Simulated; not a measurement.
# AuNiO6Tm2, r2SCAN: a self-consistent calculation at fixed positions

Program: an electronic-structure code (development build), plane waves with its own PAW datasets. The cell is a known structure type with other elements put in, then strained and with its atoms displaced. It was generated, and needn't be a real material.

## Input

Lengths are in Å, energies in eV and positions fractional. Keys for the starting density, mixing and convergence are left out.

```yaml
crystal:
  lattice:
    - [-0.059336, 5.38244, -0.095166]
    - [5.510331, -0.059336, 0.052426]
    - [2.688068, 2.729495, -4.054711]
  atoms:
    - { symbol: Au, position: [0.493492, 0.498493, 0.004949] }
    - { symbol: Ni, position: [0.994711, 0.003005, 0.996329] }
    - { symbol: O, position: [0.219287, 0.285679, 0.007845] }
    - { symbol: O, position: [0.276277, 0.757589, 0.005163] }
    - { symbol: O, position: [0.778374, 0.720103, 0.997856] }
    - { symbol: O, position: [0.716476, 0.224185, 0.992521] }
    - { symbol: O, position: [0.25211, 0.251648, 0.487232] }
    - { symbol: O, position: [0.738228, 0.740752, 0.52486] }
    - { symbol: Tm, position: [0.756433, 0.249905, 0.501674] }
    - { symbol: Tm, position: [0.252557, 0.746782, 0.503364] }
kpoints:
  mp_grid: { grid: [4, 4, 5], shift: [0.0, 0.5, 0.0] }
magnetization:
  spin_polarized: false
scf:
  occupations: { method: fermi_dirac }
  lower_state_search: standard
hamiltonian:
  pseudopotentials: { kind: paw }
  xc: r2scan
basis:
  ecutwfc: 500
```

## Result

- Free energy: -48263.7691 eV per cell, -4826.3769 eV per atom (its zero depends on the PAW datasets)
- Energy extrapolated to zero smearing: -48263.3890 eV per cell
- Valence electrons: 119
- k-points at the start of the run: 40
- Spin: not polarised

Electrons near each atom are the smooth valence density's integral over a sphere (radii in Å: Au 1.40, Ni 1.38, O 0.95, Tm 1.40). The spheres may overlap, only waves up to 11 Å⁻¹ are summed, and the values aren't ionic charges.

| Atom | Electrons |
|---|---|
| Au 1 | 19.21 |
| Ni 2 | 17.91 |
| O 3 | 5.78 |
| O 4 | 5.76 |
| O 5 | 5.75 |
| O 6 | 5.72 |
| O 7 | 5.73 |
| O 8 | 5.72 |
| Tm 9 | 20.57 |
| Tm 10 | 20.56 |

Long-wave Fourier components of the smooth valence density, as its integral over the cell times exp(-iG·r), in electrons:

| h k l | d, Å | Re | Im |
|---|---|---|---|
| 0 1 0 | 4.587 | -1.12 | -0.34 |
| 1 0 1 | 4.547 | -1.14 | 0.66 |
| 0 1 1 | 4.510 | -0.97 | 0.59 |
| 1 0 0 | 4.405 | 0.80 | -0.13 |
| 0 0 1 | 4.031 | 3.41 | 0.76 |
| 1 -1 0 | 3.890 | 2.50 | 3.24 |
| 1 1 1 | 3.808 | 2.62 | 3.31 |
| 1 -1 1 | 2.853 | 45.3 | -0.11 |
| 1 1 2 | 2.784 | 44.6 | 0.50 |
| 0 2 1 | 2.754 | 46.1 | -0.68 |
| 1 1 0 | 2.752 | 44.5 | 0.46 |
| 1 -1 -1 | 2.748 | 44.1 | 0.67 |
| 2 0 1 | 2.690 | 45.2 | -0.67 |
| 1 0 2 | 2.438 | 3.13 | 0.99 |

This state isn't known to be the ground state.
